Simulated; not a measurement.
# Zn2S2, a composed functional: a self-consistent calculation at fixed positions

Program: an electronic-structure code (development build), plane waves with its own PAW datasets. The cell is strained, with displaced atoms. It was generated, and needn't be a real material.

## Input

Lengths are in Å, energies in eV and positions fractional. Keys for the starting density, mixing and convergence are left out.

```yaml
crystal:
  lattice:
    - [-2.583503, 5.35168, 2.663733]
    - [2.624574, 0.002761, 2.699281]
    - [2.618903, 2.689324, 0.008432]
  atoms:
    - { symbol: Zn, position: [0.002452, 0.008372, 0.981828] }
    - { symbol: Zn, position: [0.494686, 0.505673, 0.99677] }
    - { symbol: S, position: [0.120991, 0.376702, 0.246307] }
    - { symbol: S, position: [0.621131, 0.883896, 0.252004] }
kpoints:
  mp_grid: { grid: [2, 3, 4], shift: [0, 0, 0] }
magnetization:
  spin_polarized: false
scf:
  occupations: { method: fermi_dirac }
hamiltonian:
  pseudopotentials: { kind: paw }
  xc: { preset: r2scan0, exx: 0.101 }
basis:
  ecutwfc: 500
```

## Result

The hybrid ran on the mesh above. Its free energy and density were then corrected to a 3×6×6 mesh, by adding the change that an r2SCAN run showed between the two meshes.

- Free energy: -8465.5617 eV per cell, -2116.3904 eV per atom (its zero depends on the PAW datasets)
- Valence electrons: 36
- k-points at the start of the run: 14
- Spin: not polarised

Electrons near each atom are the smooth valence density's integral over a sphere (radii in Å: Zn 1.40, S 1.32). The spheres may overlap, only waves up to 11 Å⁻¹ are summed, and the values aren't ionic charges.

| Atom | Electrons |
|---|---|
| Zn 1 | 11.58 |
| Zn 2 | 11.59 |
| S 3 | 5.54 |
| S 4 | 5.51 |

Long-wave Fourier components of the smooth valence density, as its integral over the cell times exp(-iG·r), in electrons:

| h k l | d, Å | Re | Im |
|---|---|---|---|
| 1 0 0 | 6.102 | 0.00 | -0.51 |
| 0 1 0 | 3.241 | 0.09 | -0.25 |
| 1 0 1 | 3.232 | 0.04 | 0.32 |
| 0 1 1 | 3.177 | -0.19 | 0.51 |
| 1 1 1 | 3.083 | 17.1 | 6.15 |
| 1 -1 0 | 3.078 | 16.7 | 6.48 |
| 0 0 1 | 3.070 | 17.0 | -4.42 |
| 2 0 0 | 3.051 | 17.2 | -5.19 |
| 1 1 0 | 2.686 | 11.6 | -0.52 |
| 2 0 1 | 2.682 | 11.5 | 1.12 |
| 1 -1 -1 | 2.611 | 11.6 | -0.43 |
| 2 1 1 | 2.461 | -0.08 | -0.06 |
| 2 -1 0 | 2.429 | 0.10 | -0.65 |
| 1 0 -1 | 2.424 | -0.01 | -1.10 |

This state isn't known to be the ground state.
